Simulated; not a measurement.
# NbCrF6, PBE +U: a self-consistent calculation at fixed positions

Program: an electronic-structure code (development build), plane waves with its own PAW datasets. The cell is strained, with displaced atoms. It was generated, and needn't be a real material.

## Input

Lengths are in Å, energies in eV and positions fractional. Keys for the starting density, mixing and convergence are left out.

```yaml
crystal:
  lattice:
    - [-0.059093, 5.543173, 0.180083]
    - [5.439421, -0.059093, 0.16849]
    - [2.561627, 2.604659, -4.223986]
  atoms:
    - { symbol: Nb, position: [0.001125, 0.013828, 0.985001] }
    - { symbol: Cr, position: [0.483635, 0.511144, 0.01042] }
    - { symbol: F, position: [0.214311, 0.23558, 0.00304] }
    - { symbol: F, position: [0.277579, 0.751102, 0.980228] }
    - { symbol: F, position: [0.749212, 0.746749, 0.986344] }
    - { symbol: F, position: [0.748463, 0.238124, 0.002206] }
    - { symbol: F, position: [0.22536, 0.191453, 0.551306] }
    - { symbol: F, position: [0.782314, 0.769777, 0.458938] }
kpoints:
  mp_grid: { grid: [4, 4, 4], shift: [0.5, 0.0, 0.5] }
magnetization:
  spin_polarized: true
scf:
  occupations: { method: fermi_dirac }
hamiltonian:
  pseudopotentials: { kind: paw }
  xc: pbe
  hubbard:
    projectors: all-electron-ortho-atomic
    sites:
      - { species: Cr, l: d, u_eff: 3.37 }
      - { species: Nb, l: d, u_eff: 2.26 }
basis:
  ecutwfc: 420
```

## Result

- Free energy: -12780.6871 eV per cell, -1597.5859 eV per atom (its zero depends on the PAW datasets)
- Energy extrapolated to zero smearing: -12780.6865 eV per cell
- Valence electrons: 69
- k-points at the start of the run: 32
- Spin: collinear
- Total spin moment of the cell: about 3.0 μB

Electrons near each atom are the smooth valence density's integral over a sphere (radii in Å: Nb 1.40, Cr 1.40, F 0.96). The spheres may overlap, only waves up to 11 Å⁻¹ are summed, and the values aren't ionic charges. The spin moments are the program's own, from other spheres that don't overlap.

| Atom | Electrons | Spin moment, μB |
|---|---|---|
| Nb 1 | 12.39 | -0.35 |
| Cr 2 | 13.80 | 2.79 |
| F 3 | 6.88 | 0.00 |
| F 4 | 6.83 | 0.01 |
| F 5 | 6.82 | 0.01 |
| F 6 | 6.80 | -0.03 |
| F 7 | 6.76 | -0.02 |
| F 8 | 6.70 | 0.00 |

Long-wave Fourier components of the smooth valence density, as its integral over the cell times exp(-iG·r), in electrons:

| h k l | d, Å | Re | Im |
|---|---|---|---|
| 1 0 0 | 4.823 | 0.53 | -0.94 |
| 0 1 0 | 4.749 | 2.02 | 0.56 |
| 1 0 1 | 4.549 | -0.36 | 0.39 |
| 0 1 1 | 4.496 | -2.08 | 1.61 |
| 0 0 1 | 4.385 | 32.8 | 1.61 |
| 1 -1 0 | 3.924 | 30.9 | 2.86 |
| 1 1 1 | 3.830 | 31.2 | -1.94 |
| 1 1 0 | 3.019 | 6.30 | -3.71 |
| 1 -1 -1 | 2.927 | 4.96 | 5.43 |
| 1 -1 1 | 2.922 | 5.38 | 5.59 |
| 2 0 1 | 2.767 | 5.00 | -0.65 |
| 1 1 2 | 2.767 | 4.73 | -2.49 |
| 0 2 1 | 2.716 | 4.02 | -3.00 |
| 1 0 -1 | 2.657 | -7.29 | -1.73 |

This state isn't known to be the ground state.
